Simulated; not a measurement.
# Nb6Tl2, PBE: a self-consistent calculation at fixed positions

Program: an electronic-structure code (development build), plane waves with its own PAW datasets. The cell is strained, with displaced atoms. It was generated, and needn't be a real material.

## Input

Lengths are in Å, energies in eV and positions fractional. Keys for the starting density, mixing and convergence are left out.

```yaml
crystal:
  lattice:
    - [5.21585, 0.061155, 0.081202]
    - [0.061155, 5.19305, 0.007156]
    - [0.081202, 0.007156, 5.268828]
  atoms:
    - { symbol: Nb, position: [0.251803, 0.994735, 0.482044] }
    - { symbol: Nb, position: [0.519186, 0.75269, 0.008575] }
    - { symbol: Nb, position: [0.770474, 0.974252, 0.485453] }
    - { symbol: Nb, position: [0.477191, 0.257202, 0.014731] }
    - { symbol: Nb, position: [0.998015, 0.477518, 0.761161] }
    - { symbol: Nb, position: [0.012481, 0.494368, 0.234894] }
    - { symbol: Tl, position: [0.01598, 0.991723, 0.97037] }
    - { symbol: Tl, position: [0.499195, 0.504139, 0.495733] }
kpoints:
  mp_grid: { grid: [4, 4, 4], shift: [0.0, 0.5, 0.0] }
magnetization:
  spin_polarized: false
scf:
  occupations: { method: fermi_dirac }
  lower_state_search: "off"
hamiltonian:
  pseudopotentials: { kind: paw }
  xc: pbe
basis:
  ecutwfc: 420
```

## Result

- Free energy: -50199.7026 eV per cell, -6274.9628 eV per atom (its zero depends on the PAW datasets)
- Energy extrapolated to zero smearing: -50199.5501 eV per cell
- Valence electrons: 104
- k-points at the start of the run: 32
- Spin: not polarised

Electrons near each atom are the smooth valence density's integral over a sphere (radii in Å: Nb 1.40, Tl 1.40). The spheres may overlap, only waves up to 11 Å⁻¹ are summed, and the values aren't ionic charges.

| Atom | Electrons |
|---|---|
| Nb 1 | 11.56 |
| Nb 2 | 11.55 |
| Nb 3 | 11.52 |
| Nb 4 | 11.56 |
| Nb 5 | 11.55 |
| Nb 6 | 11.56 |
| Tl 7 | 11.81 |
| Tl 8 | 11.76 |

Long-wave Fourier components of the smooth valence density, as its integral over the cell times exp(-iG·r), in electrons:

| h k l | d, Å | Re | Im |
|---|---|---|---|
| 0 0 1 | 5.267 | 1.61 | -1.99 |
| 1 0 0 | 5.213 | 1.31 | -2.10 |
| 0 1 0 | 5.192 | -0.35 | 1.00 |
| 1 0 1 | 3.764 | -0.36 | 2.01 |
| 1 1 0 | 3.723 | -1.90 | -1.48 |
| 0 1 1 | 3.701 | -0.86 | -1.32 |
| 0 1 -1 | 3.693 | -2.14 | -1.66 |
| 1 0 -1 | 3.649 | 1.35 | -3.89 |
| 1 -1 0 | 3.636 | 4.58 | 0.75 |
| 1 1 1 | 3.074 | -1.33 | 1.10 |
| 1 -1 1 | 3.021 | -1.33 | 0.05 |
| 1 1 -1 | 3.007 | -4.34 | -1.52 |
| 1 -1 -1 | 2.965 | -0.65 | -1.51 |
| 0 0 2 | 2.634 | 22.8 | 2.82 |

This state isn't known to be the ground state.
